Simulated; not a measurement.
# SnSe4Cu4HgWS4, PBE: a self-consistent calculation at fixed positions

Program: an electronic-structure code (development build), plane waves with its own PAW datasets. The cell is a stack of two films. It was generated, and needn't be a real material.

## Input

Lengths are in Å, energies in eV and positions fractional. Keys for the starting density, mixing and convergence are left out.

```yaml
crystal:
  lattice:
    - [5.645041, 0.075499, -0.00754]
    - [2.903779, 6.11624, -0.175506]
    - [-0.014206, -0.300631, 10.698951]
  atoms:
    - { symbol: Sn, position: [0.445384, 0.591182, 0.332541] }
    - { symbol: Se, position: [0.399276, 0.240754, 0.257173] }
    - { symbol: Se, position: [0.091915, 0.889936, 0.398137] }
    - { symbol: Se, position: [0.80172, 0.402752, 0.521081] }
    - { symbol: Se, position: [0.649449, 0.68564, 0.102041] }
    - { symbol: Cu, position: [0.144634, 0.174187, 0.429705] }
    - { symbol: Cu, position: [0.740373, 0.972111, 0.179711] }
    - { symbol: Hg, position: [0.061088, 0.373849, 0.042599] }
    - { symbol: W, position: [0.81211, 0.820753, 0.880716] }
    - { symbol: Cu, position: [0.298521, 0.866576, 0.879286] }
    - { symbol: Cu, position: [0.913805, 0.578671, 0.672744] }
    - { symbol: S, position: [0.260997, 0.312775, 0.635293] }
    - { symbol: S, position: [0.066044, 0.874156, 0.757594] }
    - { symbol: S, position: [0.66894, 0.510282, 0.830302] }
    - { symbol: S, position: [0.441455, 0.131949, 0.902272] }
kpoints:
  mp_grid: { grid: [4, 3, 2], shift: [0.5, 0.0, 0.0] }
magnetization:
  spin_polarized: false
scf:
  occupations: { method: fermi_dirac }
  lower_state_search: "off"
hamiltonian:
  pseudopotentials: { kind: paw }
  xc: pbe
basis:
  ecutwfc: 420
```

## Result

- Free energy: -82202.3088 eV per cell, -5480.1539 eV per atom (its zero depends on the PAW datasets)
- Energy extrapolated to zero smearing: -82202.1697 eV per cell
- Valence electrons: 212
- k-points at the start of the run: 12
- Spin: not polarised

Electrons near each atom are the smooth valence density's integral over a sphere (radii in Å: Sn 1.40, Se 1.40, Cu 1.40, Hg 1.40, W 1.40, S 1.32). The spheres may overlap, only waves up to 11 Å⁻¹ are summed, and the values aren't ionic charges.

| Atom | Electrons |
|---|---|
| Sn 1 | 12.40 |
| Se 2 | 15.25 |
| Se 3 | 15.48 |
| Se 4 | 15.29 |
| Se 5 | 15.14 |
| Cu 6 | 19.16 |
| Cu 7 | 18.64 |
| Hg 8 | 18.61 |
| W 9 | 12.65 |
| Cu 10 | 19.23 |
| Cu 11 | 19.08 |
| S 12 | 5.33 |
| S 13 | 6.15 |
| S 14 | 5.23 |
| S 15 | 5.49 |

Long-wave Fourier components of the smooth valence density, as its integral over the cell times exp(-iG·r), in electrons:

| h k l | d, Å | Re | Im |
|---|---|---|---|
| 0 0 1 | 10.686 | 5.29 | -16.9 |
| 0 1 0 | 6.070 | -1.07 | 8.73 |
| 0 1 -1 | 5.410 | 35.1 | 40.7 |
| 0 0 2 | 5.343 | 2.12 | 16.8 |
| 1 1 0 | 5.170 | -31.5 | -26.8 |
| 0 1 1 | 5.155 | -10.5 | 9.79 |
| 1 0 0 | 5.066 | 22.1 | 0.68 |
| 1 1 -1 | 4.701 | -40.1 | 18.3 |
| 1 0 1 | 4.617 | -24.1 | 34.2 |
| 1 1 1 | 4.609 | -9.58 | 5.02 |
| 1 0 -1 | 4.539 | -17.3 | -9.94 |
| 0 1 -2 | 4.127 | -0.43 | -54.6 |
| 0 1 2 | 3.903 | -19.7 | 18.0 |
| 1 1 -2 | 3.764 | -16.4 | -90.9 |

This state isn't known to be the ground state.
